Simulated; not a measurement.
# F6TiRb2K, PBE +U: a self-consistent calculation at fixed positions

Program: an electronic-structure code (development build), plane waves with its own PAW datasets. The cell is strained, with displaced atoms. It was generated, and needn't be a real material.

## Input

Lengths are in Å, energies in eV and positions fractional. Keys for the starting density, mixing and convergence are left out.

```yaml
crystal:
  lattice:
    - [-0.008737, 4.471009, 4.468614]
    - [4.462652, -8.8e-05, 4.459966]
    - [4.470499, 4.470208, -0.007935]
  atoms:
    - { symbol: F, position: [0.811511, 0.23283, 0.190217] }
    - { symbol: F, position: [0.220353, 0.782242, 0.207035] }
    - { symbol: F, position: [0.202494, 0.815551, 0.781313] }
    - { symbol: F, position: [0.810372, 0.226143, 0.752515] }
    - { symbol: F, position: [0.208764, 0.217059, 0.803254] }
    - { symbol: F, position: [0.783545, 0.748561, 0.242406] }
    - { symbol: Ti, position: [0.991432, 0.986609, 0.044054] }
    - { symbol: Rb, position: [0.219252, 0.289913, 0.242954] }
    - { symbol: Rb, position: [0.765256, 0.70794, 0.750979] }
    - { symbol: K, position: [0.480794, 0.52418, 0.516831] }
kpoints:
  mp_grid: { grid: [4, 4, 4], shift: [0.5, 0.0, 0.5] }
magnetization:
  spin_polarized: true
scf:
  occupations: { method: fermi_dirac }
hamiltonian:
  pseudopotentials: { kind: paw }
  xc: pbe
  hubbard:
    projectors: all-electron-ortho-atomic
    sites: [{ species: Ti, l: d, u_eff: 5.11 }]
basis:
  ecutwfc: 420
```

## Result

- Free energy: -15432.1786 eV per cell, -1543.2179 eV per atom (its zero depends on the PAW datasets)
- Energy extrapolated to zero smearing: -15432.1786 eV per cell
- Valence electrons: 81
- k-points at the start of the run: 32
- Spin: collinear
- Total spin moment of the cell: about 1.0 μB

Electrons near each atom are the smooth valence density's integral over a sphere (radii in Å: F 0.96, Ti 1.40, Rb 1.40, K 1.40). The spheres may overlap, only waves up to 11 Å⁻¹ are summed, and the values aren't ionic charges. The spin moments are the program's own, from other spheres that don't overlap.

| Atom | Electrons | Spin moment, μB |
|---|---|---|
| F 1 | 6.79 | -0.01 |
| F 2 | 6.81 | 0.01 |
| F 3 | 6.74 | 0.00 |
| F 4 | 6.71 | 0.00 |
| F 5 | 6.73 | 0.00 |
| F 6 | 6.74 | 0.01 |
| Ti 7 | 12.22 | 0.63 |
| Rb 8 | 7.45 | 0.00 |
| Rb 9 | 7.44 | 0.00 |
| K 10 | 7.93 | 0.00 |

Eigenvalues of the Hubbard occupation matrices (spin up; spin down):

- Ti 7 3d: 0.09 0.11 0.17 0.20 0.99; 0.07 0.09 0.10 0.16 0.19

Long-wave Fourier components of the smooth valence density, as the integral over the cell of the density times exp(-iG·r), in electrons:

| h k l | d, Å | Re | Im |
|---|---|---|---|
| 1 0 0 | 5.168 | 15.6 | -0.73 |
| 0 0 1 | 5.167 | 10.5 | -1.45 |
| 0 1 0 | 5.155 | 6.12 | 1.35 |
| 1 1 1 | 5.155 | 11.4 | -0.45 |
| 0 1 1 | 4.471 | 18.3 | -2.17 |
| 1 0 1 | 4.471 | 17.4 | -4.00 |
| 1 1 0 | 4.468 | 16.7 | -5.32 |
| 1 0 -1 | 3.166 | 12.7 | 0.86 |
| 1 -1 0 | 3.162 | 12.6 | 0.31 |
| 1 1 2 | 3.161 | 11.5 | -6.42 |
| 2 1 1 | 3.161 | 12.3 | -0.54 |
| 0 1 -1 | 3.160 | 10.5 | -1.54 |
| 1 2 1 | 3.155 | 11.3 | 0.05 |
| 1 -1 -1 | 2.699 | -1.96 | -0.65 |

This state isn't known to be the ground state.
